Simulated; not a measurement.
# Zn4La2, PBE: a self-consistent calculation at fixed positions

Program: an electronic-structure code (development build), plane waves with its own PAW datasets. The cell is strained, with displaced atoms. It was generated, and needn't be a real material.

## Input

Lengths are in Å, energies in eV and positions fractional. Keys for the starting density, mixing and convergence are left out.

```yaml
crystal:
  lattice:
    - [-2.321477, 3.812839, 3.87972]
    - [4.681943, 0.053618, -0.029159]
    - [2.408777, 3.872261, -3.885424]
  atoms:
    - { symbol: Zn, position: [0.228445, 0.144956, 0.88833] }
    - { symbol: Zn, position: [0.614697, 0.247595, 0.27635] }
    - { symbol: Zn, position: [0.813978, 0.870588, 0.080438] }
    - { symbol: Zn, position: [0.398381, 0.854097, 0.747546] }
    - { symbol: La, position: [0.819044, 0.607344, 0.684896] }
    - { symbol: La, position: [0.234648, 0.457975, 0.33662] }
kpoints:
  mp_grid: { grid: [4, 5, 4], shift: [0.0, 0.5, 0.5] }
magnetization:
  spin_polarized: false
scf:
  occupations: { method: fermi_dirac }
  lower_state_search: "off"
hamiltonian:
  pseudopotentials: { kind: paw }
  xc: pbe
basis:
  ecutwfc: 420
```

## Result

- Free energy: -25778.0134 eV per cell, -4296.3356 eV per atom (its zero depends on the PAW datasets)
- Energy extrapolated to zero smearing: -25777.9268 eV per cell
- Valence electrons: 70
- k-points at the start of the run: 40
- Spin: not polarised

Electrons near each atom are the smooth valence density's integral over a sphere (radii in Å: Zn 1.40, La 1.40). The spheres may overlap, only waves up to 11 Å⁻¹ are summed, and the values aren't ionic charges.

| Atom | Electrons |
|---|---|
| Zn 1 | 11.33 |
| Zn 2 | 11.23 |
| Zn 3 | 11.29 |
| Zn 4 | 11.26 |
| La 5 | 8.20 |
| La 6 | 8.21 |

Long-wave Fourier components of the smooth valence density, as its integral over the cell times exp(-iG·r), in electrons:

| h k l | d, Å | Re | Im |
|---|---|---|---|
| 0 0 1 | 5.455 | 8.42 | 2.36 |
| 1 0 0 | 5.448 | -6.94 | -0.76 |
| 0 1 1 | 4.038 | 1.45 | 8.18 |
| 1 -1 -1 | 4.027 | 9.16 | 1.09 |
| 0 1 0 | 3.983 | 8.31 | -0.47 |
| 1 -1 0 | 3.958 | 4.03 | -5.90 |
| 1 0 -1 | 3.868 | -8.28 | 0.23 |
| 1 0 1 | 3.842 | 17.1 | 0.56 |
| 1 -1 -2 | 2.809 | 14.4 | 6.14 |
| 0 1 2 | 2.808 | 18.7 | 1.30 |
| 1 1 1 | 2.791 | 19.5 | -9.04 |
| 2 -1 -1 | 2.780 | -13.7 | 3.88 |
| 1 1 0 | 2.778 | -8.03 | 1.41 |
| 0 1 -1 | 2.753 | 21.2 | -4.51 |

This state isn't known to be the ground state.
